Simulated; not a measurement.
# LiGa2Pd, PBE0: a self-consistent calculation at fixed positions

Program: an electronic-structure code (development build), plane waves with its own PAW datasets. The cell is strained, with displaced atoms. It was generated, and needn't be a real material.

## Input

Lengths are in Å, energies in eV and positions fractional. Keys for the starting density, mixing and convergence are left out.

```yaml
crystal:
  lattice:
    - [-0.033912, 3.009228, 3.095086]
    - [3.134606, -0.032479, 3.093653]
    - [3.064604, 2.937793, 0.037523]
  atoms:
    - { symbol: Li, position: [0.963111, 0.033321, 0.005197] }
    - { symbol: Ga, position: [0.256768, 0.197851, 0.270117] }
    - { symbol: Ga, position: [0.732476, 0.721936, 0.76901] }
    - { symbol: Pd, position: [0.4383, 0.521693, 0.566265] }
kpoints:
  mp_grid: { grid: [3, 3, 4], shift: [0, 0, 0] }
magnetization:
  spin_polarized: false
scf:
  occupations: { method: fermi_dirac }
hamiltonian:
  pseudopotentials: { kind: paw }
  xc: pbe0
basis:
  ecutwfc: 420
```

## Result

The hybrid ran on the mesh above. Its free energy and density were then corrected to a 5×5×5 mesh, by adding the change that a PBE run showed between the two meshes.

- Free energy: -14748.4187 eV per cell, -3687.1047 eV per atom (its zero depends on the PAW datasets)
- Valence electrons: 47
- k-points at the start of the run: 19
- Spin: not polarised

Electrons near each atom are the smooth valence density's integral over a sphere (radii in Å: Li 1.40, Ga 1.40, Pd 1.40). The spheres may overlap, only waves up to 11 Å⁻¹ are summed, and the values aren't ionic charges.

| Atom | Electrons |
|---|---|
| Li 1 | 3.11 |
| Ga 2 | 12.18 |
| Ga 3 | 12.14 |
| Pd 4 | 17.60 |

Long-wave Fourier components of the smooth valence density, as its integral over the cell times exp(-iG·r), in electrons:

| h k l | d, Å | Re | Im |
|---|---|---|---|
| 1 0 0 | 3.574 | -11.7 | -4.57 |
| 0 1 0 | 3.570 | -9.61 | 1.74 |
| 1 1 1 | 3.520 | -10.8 | 2.16 |
| 0 0 1 | 3.463 | -9.86 | 5.21 |
| 0 1 1 | 3.115 | -6.24 | -9.19 |
| 1 1 0 | 3.075 | -4.19 | -2.19 |
| 1 0 1 | 2.988 | -4.50 | 1.65 |
| 1 2 1 | 2.202 | 23.1 | 3.16 |
| 1 -1 0 | 2.194 | 22.9 | 1.66 |
| 1 0 -1 | 2.175 | 21.8 | 8.65 |
| 2 1 1 | 2.157 | 23.8 | 5.00 |
| 0 1 -1 | 2.129 | 22.7 | 7.25 |
| 1 1 2 | 2.121 | 22.6 | -3.86 |
| 0 2 1 | 1.891 | -5.70 | 2.96 |

This state isn't known to be the ground state.
